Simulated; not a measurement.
# Cm2As2, ωPBEh: a self-consistent calculation at fixed positions

Program: an electronic-structure code (development build), plane waves with its own PAW datasets. The cell is strained, with displaced atoms. It was generated, and needn't be a real material.

## Input

Lengths are in Å, energies in eV and positions fractional. Keys for the starting density, mixing and convergence are left out.

```yaml
crystal:
  lattice:
    - [-2.981497, -0.014012, 2.874786]
    - [2.939964, 0.016724, 2.833252]
    - [0.030736, 5.837675, 0.002713]
  atoms:
    - { symbol: Cm, position: [0.979686, 0.016899, 0.50173], spin: 7.0 }
    - { symbol: Cm, position: [0.465405, 0.500283, 0.988052], spin: 7.0 }
    - { symbol: As, position: [0.971155, 0.9989, 0.005731] }
    - { symbol: As, position: [0.504062, 0.532381, 0.484562] }
kpoints:
  mp_grid: { grid: [3, 3, 2], shift: [0, 0, 0] }
magnetization:
  spin_polarized: true
scf:
  occupations: { method: fermi_dirac, width: 0.0453 }
hamiltonian:
  pseudopotentials: { kind: paw }
  xc: wpbeh
basis:
  ecutwfc: 420
```

## Result

The hybrid ran on the mesh above. Its free energy and density were then corrected to a 4×5×3 mesh, by adding the change that a PBE run showed between the two meshes.

- Free energy: -42072.8973 eV per cell, -10518.2243 eV per atom (its zero depends on the PAW datasets)
- Valence electrons: 66
- k-points at the start of the run: 10
- Spin: collinear
- Total spin moment of the cell: about 14.1 μB

Electrons near each atom are the smooth valence density's integral over a sphere (radii in Å: Cm 1.40, As 1.40). The spheres may overlap, only waves up to 11 Å⁻¹ are summed, and the values aren't ionic charges. The spin moments are the program's own, from other spheres that don't overlap.

| Atom | Electrons | Spin moment, μB |
|---|---|---|
| Cm 1 | 15.34 | 6.73 |
| Cm 2 | 15.33 | 6.79 |
| As 3 | 14.37 | -0.18 |
| As 4 | 14.37 | -0.17 |

Long-wave Fourier components of the smooth valence density, as its integral over the cell times exp(-iG·r), in electrons:

| h k l | d, Å | Re | Im |
|---|---|---|---|
| 0 0 1 | 5.837 | 0.01 | -0.53 |
| 1 0 0 | 4.139 | 0.00 | 1.40 |
| 0 1 0 | 4.080 | 0.18 | 1.24 |
| 1 0 -1 | 3.387 | 0.43 | -1.98 |
| 1 0 1 | 3.366 | 0.96 | -1.96 |
| 0 1 1 | 3.357 | 0.62 | -1.02 |
| 0 1 -1 | 3.332 | 0.22 | -0.94 |
| 1 -1 0 | 2.960 | 38.2 | 7.74 |
| 0 0 2 | 2.919 | 38.1 | 2.39 |
| 1 1 0 | 2.854 | 36.9 | 1.70 |
| 1 -1 -1 | 2.651 | -0.02 | 0.35 |
| 1 -1 1 | 2.629 | 0.10 | -0.65 |
| 1 1 1 | 2.565 | -0.35 | 4.77 |
| 1 1 -1 | 2.563 | 0.18 | 5.73 |

This state isn't known to be the ground state. An open f shell has many self-consistent states, and a run often ends in a higher one.
